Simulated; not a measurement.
# S5Bi4Cl4, PBE: a self-consistent calculation at fixed positions

Program: an electronic-structure code (development build), plane waves with its own PAW datasets. The cell is a crystal's, with a point defect. It was generated, and needn't be a real material.

## Input

Lengths are in Å, energies in eV and positions fractional. Keys for the starting density, mixing and convergence are left out.

```yaml
crystal:
  lattice:
    - [8.011014, 0.028126, 0.304031]
    - [0.014499, 4.019113, 0.155996]
    - [0.391944, 0.390118, 10.124245]
  atoms:
    - { symbol: S, position: [0.827195, 0.272799, 0.96316] }
    - { symbol: S, position: [0.699752, 0.716022, 0.445691] }
    - { symbol: S, position: [0.323278, 0.239342, 0.564875] }
    - { symbol: S, position: [0.161076, 0.7112, 0.060442] }
    - { symbol: Bi, position: [0.141321, 0.242433, 0.888588] }
    - { symbol: Bi, position: [0.353132, 0.769661, 0.393071] }
    - { symbol: Bi, position: [0.624703, 0.275505, 0.637016] }
    - { symbol: Bi, position: [0.84475, 0.75942, 0.142511] }
    - { symbol: Cl, position: [0.516553, 0.229435, 0.207539] }
    - { symbol: Cl, position: [0.994318, 0.729073, 0.692319] }
    - { symbol: Cl, position: [0.041297, 0.16916, 0.282784] }
    - { symbol: Cl, position: [0.461407, 0.716389, 0.807564] }
    - { symbol: S, position: [0.512084, 0.773657, 0.054696] }
kpoints:
  mp_grid: { grid: [3, 5, 2], shift: [0.5, 0.5, 0.5] }
magnetization:
  spin_polarized: false
scf:
  occupations: { method: fermi_dirac, width: 0.0745 }
  lower_state_search: "off"
hamiltonian:
  pseudopotentials: { kind: paw }
  xc: pbe
basis:
  ecutwfc: 420
```

## Result

- Free energy: -58417.9458 eV per cell, -4493.6881 eV per atom (its zero depends on the PAW datasets)
- Energy extrapolated to zero smearing: -58417.8960 eV per cell
- Valence electrons: 118
- k-points at the start of the run: 15
- Spin: not polarised

Electrons near each atom are the smooth valence density's integral over a sphere (radii in Å: S 1.32, Bi 1.40, Cl 1.28). The spheres may overlap, only waves up to 11 Å⁻¹ are summed, and the values aren't ionic charges.

| Atom | Electrons |
|---|---|
| S 1 | 5.28 |
| S 2 | 5.20 |
| S 3 | 5.31 |
| S 4 | 5.31 |
| Bi 5 | 12.67 |
| Bi 6 | 12.62 |
| Bi 7 | 12.64 |
| Bi 8 | 12.68 |
| Cl 9 | 6.18 |
| Cl 10 | 6.14 |
| Cl 11 | 6.18 |
| Cl 12 | 6.18 |
| S 13 | 5.06 |

Long-wave Fourier components of the smooth valence density, as the integral over the cell of the density times exp(-iG·r), in electrons:

| h k l | d, Å | Re | Im |
|---|---|---|---|
| 0 0 1 | 10.080 | 5.23 | -2.79 |
| 1 0 0 | 7.993 | -5.41 | -1.85 |
| 1 0 1 | 6.509 | 21.5 | 0.07 |
| 1 0 -1 | 6.043 | 15.9 | 2.56 |
| 0 0 2 | 5.040 | -0.39 | -5.02 |
| 1 0 2 | 4.418 | 22.1 | -1.00 |
| 1 0 -2 | 4.124 | -26.9 | -5.28 |
| 0 1 0 | 4.010 | 0.61 | 4.15 |
| 2 0 0 | 3.997 | 4.01 | -1.78 |
| 0 1 1 | 3.829 | 16.2 | -5.84 |
| 2 0 1 | 3.816 | 19.7 | -0.92 |
| 0 1 -1 | 3.631 | -15.5 | 5.63 |
| 2 0 -1 | 3.622 | -13.6 | -4.93 |
| 1 1 0 | 3.588 | 0.22 | -4.23 |

This state isn't known to be the ground state.
